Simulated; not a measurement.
# YGe2Al2, r2SCAN with spin-orbit coupling: a self-consistent calculation at fixed positions

Program: an electronic-structure code (development build), plane waves with its own PAW datasets. The cell is strained, with displaced atoms. It was generated, and needn't be a real material.

## Input

Lengths are in Å, energies in eV and positions fractional. Keys for the starting density, mixing and convergence are left out.

```yaml
crystal:
  lattice:
    - [4.115583, 0.212641, -0.05061]
    - [-1.873639, 3.340124, 0.125116]
    - [-0.080627, 0.183609, 6.898608]
  atoms:
    - { symbol: "Y", position: [0.994651, 0.0202, 0.00771] }
    - { symbol: Ge, position: [0.366856, 0.694853, 0.266524] }
    - { symbol: Ge, position: [0.651893, 0.354732, 0.723779] }
    - { symbol: Al, position: [0.345427, 0.704872, 0.656838] }
    - { symbol: Al, position: [0.664498, 0.363267, 0.352161] }
kpoints:
  mp_grid: { grid: [5, 5, 3], shift: [0.5, 0.0, 0.0] }
magnetization:
  noncollinear: true
  spin_orbit: true
scf:
  occupations: { method: fermi_dirac, width: 0.0673 }
hamiltonian:
  pseudopotentials: { kind: paw_fr }
  xc: r2scan
basis:
  ecutwfc: 500
```

## Result

- Free energy: -13537.1622 eV per cell, -2707.4324 eV per atom (its zero depends on the PAW datasets)
- Energy extrapolated to zero smearing: -13537.1545 eV per cell
- Valence electrons: 45
- k-points at the start of the run: 38
- Spin: spinor wavefunctions, with every site's spin moment under 0.01 μB

Electrons near each atom are the smooth valence density's integral over a sphere (radii in Å: Y 1.40, Ge 1.40, Al 1.40). The spheres may overlap, only waves up to 11 Å⁻¹ are summed, and the values aren't ionic charges.

| Atom | Electrons |
|---|---|
| Y 1 | 8.88 |
| Ge 2 | 13.48 |
| Ge 3 | 13.48 |
| Al 4 | 2.37 |
| Al 5 | 2.43 |

Long-wave Fourier components of the smooth valence density, as its integral over the cell times exp(-iG·r), in electrons:

| h k l | d, Å | Re | Im |
|---|---|---|---|
| 0 0 1 | 6.888 | 3.24 | -0.49 |
| 1 0 0 | 3.693 | -8.24 | 1.06 |
| 0 0 2 | 3.444 | -14.9 | -1.80 |
| 0 1 0 | 3.428 | -4.75 | 0.97 |
| 1 -1 0 | 3.364 | -2.79 | 0.05 |
| 1 0 1 | 3.262 | -7.02 | 0.23 |
| 1 0 -1 | 3.248 | 22.6 | -1.09 |
| 0 1 1 | 3.142 | 23.5 | -3.15 |
| 1 -1 -1 | 3.086 | -10.8 | 0.23 |
| 0 1 -1 | 3.001 | -9.31 | 2.33 |
| 1 -1 1 | 2.963 | 23.1 | 2.87 |
| 1 0 2 | 2.526 | 18.2 | -0.23 |
| 1 0 -2 | 2.512 | 11.2 | -0.29 |
| 0 1 2 | 2.503 | 8.29 | -1.38 |

This state isn't known to be the ground state.
